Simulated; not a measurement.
# Sr3Sn2Al2, a composed functional: a self-consistent calculation at fixed positions

Program: an electronic-structure code (development build), plane waves with its own PAW datasets. The cell is disordered. It was generated, and needn't be a real material.

## Input

Lengths are in Å, energies in eV and positions fractional. Keys for the starting density, mixing and convergence are left out.

```yaml
crystal:
  lattice:
    - [6.470836, 0.788676, -0.435256]
    - [0.598057, 5.781942, 1.336181]
    - [0.575656, -0.250089, 6.4373]
  atoms:
    - { symbol: Sr, position: [0.482828, 0.60332, 0.473288] }
    - { symbol: Sn, position: [0.008763, 0.562562, 0.259843] }
    - { symbol: Sn, position: [0.192028, 0.852951, 0.859468] }
    - { symbol: Al, position: [0.287063, 0.145187, 0.472215] }
    - { symbol: Al, position: [0.394094, 0.396056, 0.065318] }
    - { symbol: Sr, position: [0.979862, 0.413363, 0.785469] }
    - { symbol: Sr, position: [0.670239, 0.950267, 0.91945] }
kpoints:
  mp_grid: { grid: [3, 3, 3], shift: [0.0, 0.5, 0.0] }
magnetization:
  spin_polarized: false
scf:
  occupations: { method: fermi_dirac }
  lower_state_search: "off"
hamiltonian:
  pseudopotentials: { kind: paw }
  xc:
    exchange: { pbe: { weight: 1.0, kappa: 0.508, mu: 0.2518 } }
    correlation: { pbe: { weight: 1.0, beta: 0.0526 } }
basis:
  ecutwfc: 420
```

## Result

- Free energy: -23847.2681 eV per cell, -3406.7526 eV per atom (its zero depends on the PAW datasets)
- Energy extrapolated to zero smearing: -23847.1780 eV per cell
- Valence electrons: 64
- k-points at the start of the run: 14
- Spin: not polarised

Electrons near each atom are the smooth valence density's integral over a sphere (radii in Å: Sr 1.40, Sn 1.40, Al 1.40). The spheres may overlap, only waves up to 11 Å⁻¹ are summed, and the values aren't ionic charges.

| Atom | Electrons |
|---|---|
| Sr 1 | 8.05 |
| Sn 2 | 12.30 |
| Sn 3 | 12.33 |
| Al 4 | 1.88 |
| Al 5 | 1.91 |
| Sr 6 | 8.10 |
| Sr 7 | 8.05 |

Long-wave Fourier components of the smooth valence density, as its integral over the cell times exp(-iG·r), in electrons:

| h k l | d, Å | Re | Im |
|---|---|---|---|
| 1 0 0 | 6.398 | 10.6 | -8.40 |
| 0 0 1 | 6.343 | 7.75 | 6.36 |
| 0 1 0 | 5.730 | -9.50 | 14.2 |
| 1 1 0 | 4.774 | -4.90 | -0.42 |
| 0 1 1 | 4.736 | 12.5 | 16.5 |
| 1 0 -1 | 4.557 | 3.25 | 1.48 |
| 1 0 1 | 4.454 | 9.12 | -1.08 |
| 1 1 1 | 4.113 | 6.07 | 14.5 |
| 1 -1 0 | 3.895 | -15.0 | -0.32 |
| 0 1 -1 | 3.891 | 11.4 | -10.2 |
| 1 1 -1 | 3.573 | -9.24 | -3.97 |
| 1 -1 -1 | 3.560 | -6.93 | -1.24 |
| 2 0 0 | 3.199 | 8.93 | -7.48 |
| 0 0 2 | 3.171 | -6.27 | 17.3 |

This state isn't known to be the ground state.
